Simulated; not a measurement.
# Ca2Al4, PBE0: a self-consistent calculation at fixed positions

Program: an electronic-structure code (development build), plane waves with its own PAW datasets. The cell is strained, with displaced atoms. It was generated, and needn't be a real material.

## Input

Lengths are in Å, energies in eV and positions fractional. Keys for the starting density, mixing and convergence are left out.

```yaml
crystal:
  lattice:
    - [0.020917, 3.980047, 3.988377]
    - [3.978517, 0.027309, 3.981985]
    - [3.981964, 3.977101, 0.023863]
  atoms:
    - { symbol: Ca, position: [0.106931, 0.11981, 0.127287] }
    - { symbol: Ca, position: [0.875203, 0.884779, 0.878758] }
    - { symbol: Al, position: [0.50234, 0.515528, 0.490999] }
    - { symbol: Al, position: [0.978034, 0.496978, 0.505013] }
    - { symbol: Al, position: [0.488499, 0.490203, 0.998061] }
    - { symbol: Al, position: [0.497565, 0.996072, 0.499944] }
kpoints:
  mp_grid: { grid: [2, 2, 2], shift: [0, 0, 0] }
magnetization:
  spin_polarized: false
scf:
  occupations: { method: fermi_dirac, width: 0.0287 }
hamiltonian:
  pseudopotentials: { kind: paw }
  xc: pbe0
basis:
  ecutwfc: 420
```

## Result

The hybrid ran on the mesh above. Its free energy and density were then corrected to a 4×4×4 mesh, by adding the change that a PBE run showed between the two meshes.

- Free energy: -5789.5590 eV per cell, -964.9265 eV per atom (its zero depends on the PAW datasets)
- Valence electrons: 32
- k-points at the start of the run: 8
- Spin: not polarised

Electrons near each atom are the smooth valence density's integral over a sphere (radii in Å: Ca 1.40, Al 1.40). The spheres may overlap, only waves up to 11 Å⁻¹ are summed, and the values aren't ionic charges.

| Atom | Electrons |
|---|---|
| Ca 1 | 8.48 |
| Ca 2 | 8.51 |
| Al 3 | 2.06 |
| Al 4 | 2.10 |
| Al 5 | 2.06 |
| Al 6 | 2.10 |

Long-wave Fourier components of the smooth valence density, as the integral over the cell of the density times exp(-iG·r), in electrons:

| h k l | d, Å | Re | Im |
|---|---|---|---|
| 1 1 1 | 4.611 | -6.32 | 0.36 |
| 1 0 0 | 4.579 | 8.02 | 0.74 |
| 0 0 1 | 4.574 | 7.43 | -0.21 |
| 0 1 0 | 4.569 | 7.95 | -0.09 |
| 1 1 0 | 3.973 | 1.32 | -0.21 |
| 0 1 1 | 3.970 | 0.71 | -0.18 |
| 1 0 1 | 3.965 | 0.85 | -0.09 |
| 2 1 1 | 2.817 | -10.4 | -0.85 |
| 1 2 1 | 2.814 | -10.4 | -0.25 |
| 1 1 2 | 2.814 | -10.5 | -0.04 |
| 1 0 -1 | 2.802 | 10.4 | 0.67 |
| 1 -1 0 | 2.797 | 10.3 | 0.71 |
| 0 1 -1 | 2.796 | 10.3 | -0.01 |
| 2 2 1 | 2.405 | -7.68 | -0.46 |

This state isn't known to be the ground state.
